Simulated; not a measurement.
# Pd3Nb, a composed functional: a self-consistent calculation at fixed positions

Program: an electronic-structure code (development build), plane waves with its own PAW datasets. The cell is a crystal's, with a point defect. It was generated, and needn't be a real material.

## Input

Lengths are in Å, energies in eV and positions fractional. Keys for the starting density, mixing and convergence are left out.

```yaml
crystal:
  lattice:
    - [0.045241, 3.817152, -0.017634]
    - [3.860744, 0.045241, 0.026685]
    - [1.925886, 1.949109, -3.896477]
  atoms:
    - { symbol: Pd, position: [0.994909, 0.032675, 0.01504], spin: 1.0 }
    - { symbol: Nb, position: [0.744371, 0.212473, 0.590199], spin: 1.0 }
    - { symbol: Pd, position: [0.358145, 0.74739, 0.444972], spin: 1.0 }
    - { symbol: Pd, position: [0.348962, 0.319776, 0.14319], spin: 1.0 }
kpoints:
  mp_grid: { grid: [5, 5, 5], shift: [0, 0, 0] }
magnetization:
  spin_polarized: true
scf:
  occupations: { method: fermi_dirac }
hamiltonian:
  pseudopotentials: { kind: paw }
  xc: { preset: r2scan0, exx: 0.365 }
basis:
  ecutwfc: 500
```

## Result

- Free energy: -25509.9975 eV per cell, -6377.4994 eV per atom (its zero depends on the PAW datasets)
- Energy extrapolated to zero smearing: -25509.9945 eV per cell
- Valence electrons: 67
- k-points at the start of the run: 63
- Spin: collinear, with every site's spin moment under 0.01 μB

Electrons near each atom are the smooth valence density's integral over a sphere (radii in Å: Pd 1.40, Nb 1.40). The spheres may overlap, only waves up to 11 Å⁻¹ are summed, and the values aren't ionic charges.

| Atom | Electrons |
|---|---|
| Pd 1 | 18.16 |
| Nb 2 | 11.53 |
| Pd 3 | 18.25 |
| Pd 4 | 18.53 |

Long-wave Fourier components of the smooth valence density, as its integral over the cell times exp(-iG·r), in electrons:

| h k l | d, Å | Re | Im |
|---|---|---|---|
| 0 0 1 | 3.901 | 2.15 | -12.2 |
| 0 1 0 | 3.479 | 8.75 | -8.94 |
| 1 0 1 | 3.441 | 0.43 | 4.16 |
| 0 1 1 | 3.440 | 6.83 | -11.6 |
| 1 0 0 | 3.415 | -2.96 | -12.4 |
| 1 1 1 | 2.746 | -1.49 | 12.3 |
| 1 -1 0 | 2.682 | 6.87 | 8.56 |
| 1 1 0 | 2.249 | 15.5 | 1.88 |
| 1 1 2 | 2.242 | 28.0 | -3.80 |
| 1 -1 1 | 2.227 | 23.9 | -12.5 |
| 1 -1 -1 | 2.193 | 22.5 | 2.55 |
| 0 1 -1 | 2.171 | 6.26 | -13.3 |
| 1 0 2 | 2.159 | 6.52 | -1.33 |
| 0 1 2 | 2.143 | -7.39 | 5.66 |

This state isn't known to be the ground state.
